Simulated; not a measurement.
# O6CaTl2W, a composed functional +U: a self-consistent calculation at fixed positions

Program: an electronic-structure code (development build), plane waves with its own PAW datasets. The cell is a known structure type with other elements put in, at an estimated volume. It was generated, and needn't be a real material.

## Input

Lengths are in Å, energies in eV and positions fractional. Keys for the starting density, mixing and convergence are left out.

```yaml
crystal:
  lattice:
    - [0.0, 5.8255421, 0.0]
    - [5.8255421, 0.0, 0.0]
    - [2.91277105, 2.91277105, -4.12454281]
  atoms:
    - { symbol: O, position: [0.275, 0.211, 0.0] }
    - { symbol: O, position: [0.211, 0.725, 0.0] }
    - { symbol: O, position: [0.725, 0.789, 0.0] }
    - { symbol: O, position: [0.789, 0.275, 0.0] }
    - { symbol: Ca, position: [0.5, 0.5, 0.0] }
    - { symbol: Tl, position: [0.75, 0.25, 0.5] }
    - { symbol: Tl, position: [0.25, 0.75, 0.5] }
    - { symbol: W, position: [0.0, 0.0, 0.0] }
    - { symbol: O, position: [0.223, 0.223, 0.554] }
    - { symbol: O, position: [0.777, 0.777, 0.446] }
kpoints:
  mp_grid: { grid: [4, 4, 5], shift: [0.5, 0.5, 0.5] }
magnetization:
  spin_polarized: false
scf:
  occupations: { method: fermi_dirac }
  lower_state_search: "off"
hamiltonian:
  pseudopotentials: { kind: paw }
  xc: { exchange: { rpw86: 0.33, rpbe: 0.67 }, correlation: vwn5 }
  hubbard:
    projectors: all-electron-ortho-atomic
    sites: [{ species: W, l: d, u_eff: 3.48 }]
basis:
  ecutwfc: 420
```

## Result

- Free energy: -38976.4291 eV per cell, -3897.6429 eV per atom (its zero depends on the PAW datasets)
- Energy extrapolated to zero smearing: -38976.3602 eV per cell
- Valence electrons: 86
- k-points at the start of the run: 40
- Spin: not polarised

Electrons near each atom are the smooth valence density's integral over a sphere (radii in Å: O 0.95, Ca 1.40, Tl 1.40, W 1.40). The spheres may overlap, only waves up to 11 Å⁻¹ are summed, and the values aren't ionic charges.

| Atom | Electrons |
|---|---|
| O 1 | 5.68 |
| O 2 | 5.68 |
| O 3 | 5.68 |
| O 4 | 5.68 |
| Ca 5 | 9.04 |
| Tl 6 | 11.07 |
| Tl 7 | 11.07 |
| W 8 | 13.21 |
| O 9 | 5.78 |
| O 10 | 5.78 |

Eigenvalues of the Hubbard occupation matrices (for one spin):

- W 8 5d: 0.31 0.34 0.34 0.39 0.41

Long-wave Fourier components of the smooth valence density, as its integral over the cell times exp(-iG·r), in electrons:

| h k l | d, Å | Re | Im |
|---|---|---|---|
| 0 1 0 | 4.759 | 5.31 | 0.00 |
| 0 1 1 | 4.759 | 5.31 | 0.00 |
| 1 0 0 | 4.759 | 5.31 | 0.00 |
| 1 0 1 | 4.759 | 5.31 | 0.00 |
| 0 0 1 | 4.125 | 9.62 | 0.00 |
| 1 1 1 | 4.119 | 8.17 | 0.00 |
| 1 -1 0 | 4.119 | 8.17 | 0.00 |
| 1 1 0 | 2.915 | 16.8 | 0.00 |
| 1 1 2 | 2.915 | 16.8 | 0.00 |
| 1 -1 1 | 2.915 | 16.8 | 0.00 |
| 1 -1 -1 | 2.915 | 16.8 | 0.00 |
| 0 2 1 | 2.913 | 18.5 | 0.00 |
| 2 0 1 | 2.913 | 18.5 | 0.00 |
| 0 1 2 | 2.487 | -2.39 | 0.00 |

This state isn't known to be the ground state.
